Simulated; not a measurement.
# Cr2Se4, r2SCAN: a self-consistent calculation at fixed positions

Program: an electronic-structure code (development build), plane waves with its own PAW datasets. The cell is disordered. It was generated, and needn't be a real material.

## Input

Lengths are in Å, energies in eV and positions fractional. Keys for the starting density, mixing and convergence are left out.

```yaml
crystal:
  lattice:
    - [5.395354, -0.006092, 0.421784]
    - [-0.384771, 4.610699, -0.156405]
    - [-0.348479, -0.708053, 5.373553]
  atoms:
    - { symbol: Cr, position: [0.340176, 0.968355, 0.891074] }
    - { symbol: Cr, position: [0.880616, 0.290034, 0.984945] }
    - { symbol: Se, position: [0.650314, 0.114081, 0.492758] }
    - { symbol: Se, position: [0.904704, 0.631218, 0.479978] }
    - { symbol: Se, position: [0.440315, 0.566829, 0.218336] }
    - { symbol: Se, position: [0.158256, 0.130176, 0.394017] }
kpoints:
  mp_grid: { grid: [4, 4, 4], shift: [0.0, 0.5, 0.5] }
magnetization:
  spin_polarized: false
scf:
  occupations: { method: fermi_dirac, width: 0.1353 }
  lower_state_search: "off"
hamiltonian:
  pseudopotentials: { kind: paw }
  xc: r2scan
basis:
  ecutwfc: 500
```

## Result

- Free energy: -28669.1799 eV per cell, -4778.1967 eV per atom (its zero depends on the PAW datasets)
- Energy extrapolated to zero smearing: -28668.8527 eV per cell
- Valence electrons: 92
- k-points at the start of the run: 32
- Spin: not polarised

Electrons near each atom are the smooth valence density's integral over a sphere (radii in Å: Cr 1.40, Se 1.40). The spheres may overlap, only waves up to 11 Å⁻¹ are summed, and the values aren't ionic charges.

| Atom | Electrons |
|---|---|
| Cr 1 | 12.70 |
| Cr 2 | 12.66 |
| Se 3 | 14.97 |
| Se 4 | 14.92 |
| Se 5 | 14.90 |
| Se 6 | 14.94 |

Long-wave Fourier components of the smooth valence density, as the integral over the cell of the density times exp(-iG·r), in electrons:

| h k l | d, Å | Re | Im |
|---|---|---|---|
| 1 0 0 | 5.391 | 0.27 | 0.41 |
| 0 0 1 | 5.363 | -14.5 | -15.9 |
| 0 1 0 | 4.554 | 6.33 | -12.1 |
| 1 0 -1 | 3.803 | -2.60 | -12.7 |
| 1 0 1 | 3.801 | -11.7 | -6.08 |
| 0 1 -1 | 3.777 | -4.21 | -14.3 |
| 1 -1 0 | 3.636 | -9.02 | -4.61 |
| 1 1 0 | 3.341 | -0.27 | -15.6 |
| 0 1 1 | 3.230 | -4.06 | 10.5 |
| 1 -1 1 | 3.202 | 1.53 | -7.38 |
| 1 1 -1 | 2.996 | 15.5 | -10.4 |
| 1 -1 -1 | 2.848 | -15.8 | 28.1 |
| 1 1 1 | 2.699 | 14.5 | -27.3 |
| 2 0 0 | 2.696 | 0.78 | 13.7 |

This state isn't known to be the ground state. Spin polarisation was switched off, and a magnetic state may lie much lower.
